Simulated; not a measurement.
# AuCrS2, PBE: a self-consistent calculation at fixed positions

Program: an electronic-structure code (development build), plane waves with its own PAW datasets. The cell is strained, with displaced atoms. It was generated, and needn't be a real material.

## Input

Lengths are in Å, energies in eV and positions fractional. Keys for the starting density, mixing and convergence are left out.

```yaml
crystal:
  lattice:
    - [1.82134, 3.123489, 0.004861]
    - [-1.749323, 3.08191, 0.000731]
    - [-1.764844, 1.020072, 7.164955]
  atoms:
    - { symbol: Au, position: [0.006193, 0.245875, 0.492066] }
    - { symbol: Cr, position: [0.346008, 0.410676, 0.981817] }
    - { symbol: S, position: [0.966007, 0.170328, 0.804337] }
    - { symbol: S, position: [0.762468, 0.527794, 0.187106] }
kpoints:
  mp_grid: { grid: [6, 6, 3], shift: [0.0, 0.5, 0.0] }
magnetization:
  spin_polarized: true
  magnetic_field: -30.41
scf:
  occupations: { method: fermi_dirac, width: 0.0161 }
hamiltonian:
  pseudopotentials: { kind: paw }
  xc: pbe
basis:
  ecutwfc: 420
```

## Result

- Free energy: -18332.7217 eV per cell, -4583.1804 eV per atom (its zero depends on the PAW datasets)
- Energy extrapolated to zero smearing: -18332.7217 eV per cell
- Valence electrons: 45
- k-points at the start of the run: 54
- Spin: collinear
- Total spin moment of the cell: about -3.0 μB

Electrons near each atom are the smooth valence density's integral over a sphere (radii in Å: Au 1.40, Cr 1.40, S 1.32). The spheres may overlap, only waves up to 11 Å⁻¹ are summed, and the values aren't ionic charges. The spin moments are the program's own, from other spheres that don't overlap.

| Atom | Electrons | Spin moment, μB |
|---|---|---|
| Au 1 | 17.93 | 0.01 |
| Cr 2 | 13.24 | -2.68 |
| S 3 | 5.52 | 0.06 |
| S 4 | 5.49 | 0.04 |

Long-wave Fourier components of the smooth valence density, as its integral over the cell times exp(-iG·r), in electrons:

| h k l | d, Å | Re | Im |
|---|---|---|---|
| 0 0 1 | 7.166 | -0.81 | 0.68 |
| 0 0 2 | 3.583 | 18.4 | 3.40 |
| 1 0 0 | 3.095 | 9.49 | -4.98 |
| 1 1 0 | 3.070 | 1.36 | -7.08 |
| 0 1 1 | 3.033 | -6.18 | 8.87 |
| 1 0 -1 | 2.999 | -18.7 | -7.04 |
| 1 1 1 | 2.982 | -1.25 | 21.4 |
| 0 1 0 | 2.947 | -8.78 | -18.1 |
| 1 0 1 | 2.705 | -12.3 | -5.03 |
| 1 1 -1 | 2.685 | 2.66 | 15.9 |
| 0 1 2 | 2.660 | -2.74 | -13.2 |
| 1 0 -2 | 2.525 | 1.15 | -9.47 |
| 1 1 2 | 2.518 | -1.63 | 1.62 |
| 0 1 -1 | 2.496 | -9.25 | 3.40 |

This state isn't known to be the ground state.
